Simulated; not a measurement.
# Os5Si4Ru, r2SCAN: a self-consistent calculation at fixed positions

Program: an electronic-structure code (development build), plane waves with its own PAW datasets. The cell is a crystal's, with a point defect. It was generated, and needn't be a real material.

## Input

Lengths are in Å, energies in eV and positions fractional. Keys for the starting density, mixing and convergence are left out.

```yaml
crystal:
  lattice:
    - [-1.948392, 5.805295, 4.564981]
    - [3.815761, -0.013428, -0.017417]
    - [1.921535, 1.920726, -4.558029]
  atoms:
    - { symbol: Os, position: [0.004378, 0.003536, 0.998653] }
    - { symbol: Os, position: [0.507116, 0.002082, 0.490162] }
    - { symbol: Si, position: [0.186651, 0.370445, 0.444351] }
    - { symbol: Si, position: [0.68843, 0.3824, 0.93601] }
    - { symbol: Si, position: [0.308306, 0.615938, 0.051914] }
    - { symbol: Si, position: [0.814712, 0.641273, 0.54224] }
    - { symbol: Os, position: [0.369259, 0.225725, 0.889137] }
    - { symbol: Ru, position: [0.870983, 0.249811, 0.360033] }
    - { symbol: Os, position: [0.12622, 0.762673, 0.631097] }
    - { symbol: Os, position: [0.631116, 0.778877, 0.120832] }
kpoints:
  mp_grid: { grid: [3, 5, 4], shift: [0.0, 0.5, 0.0] }
magnetization:
  spin_polarized: false
scf:
  occupations: { method: fermi_dirac }
  lower_state_search: "off"
hamiltonian:
  pseudopotentials: { kind: paw }
  xc: r2scan
basis:
  ecutwfc: 500
```

## Result

- Free energy: -65427.9580 eV per cell, -6542.7958 eV per atom (its zero depends on the PAW datasets)
- Energy extrapolated to zero smearing: -65427.8457 eV per cell
- Valence electrons: 112
- k-points at the start of the run: 31
- Spin: not polarised

Electrons near each atom are the smooth valence density's integral over a sphere (radii in Å: Os 1.40, Si 1.40, Ru 1.40). The spheres may overlap, only waves up to 11 Å⁻¹ are summed, and the values aren't ionic charges.

| Atom | Electrons |
|---|---|
| Os 1 | 14.57 |
| Os 2 | 14.54 |
| Si 3 | 4.87 |
| Si 4 | 4.97 |
| Si 5 | 5.22 |
| Si 6 | 5.03 |
| Os 7 | 15.81 |
| Ru 8 | 16.16 |
| Os 9 | 15.82 |
| Os 10 | 15.81 |

Long-wave Fourier components of the smooth valence density, as its integral over the cell times exp(-iG·r), in electrons:

| h k l | d, Å | Re | Im |
|---|---|---|---|
| 1 0 0 | 7.116 | 0.71 | 0.53 |
| 0 0 1 | 4.768 | 1.98 | -2.01 |
| 1 0 -1 | 4.551 | -25.8 | -2.01 |
| 2 0 0 | 3.558 | 14.0 | -1.11 |
| 1 0 1 | 3.554 | 18.2 | -0.60 |
| 1 -1 -1 | 3.530 | 13.1 | -1.59 |
| 0 1 0 | 3.508 | 20.8 | -0.84 |
| 1 -1 0 | 3.366 | -1.74 | 0.14 |
| 0 1 1 | 3.358 | -0.52 | -0.93 |
| 2 0 -1 | 3.296 | -2.91 | 0.96 |
| 2 -1 -1 | 2.998 | -0.06 | 0.26 |
| 1 1 0 | 2.965 | -1.32 | -0.36 |
| 2 -1 0 | 2.724 | -14.0 | -2.01 |
| 1 1 1 | 2.705 | -13.7 | 0.55 |

This state isn't known to be the ground state.
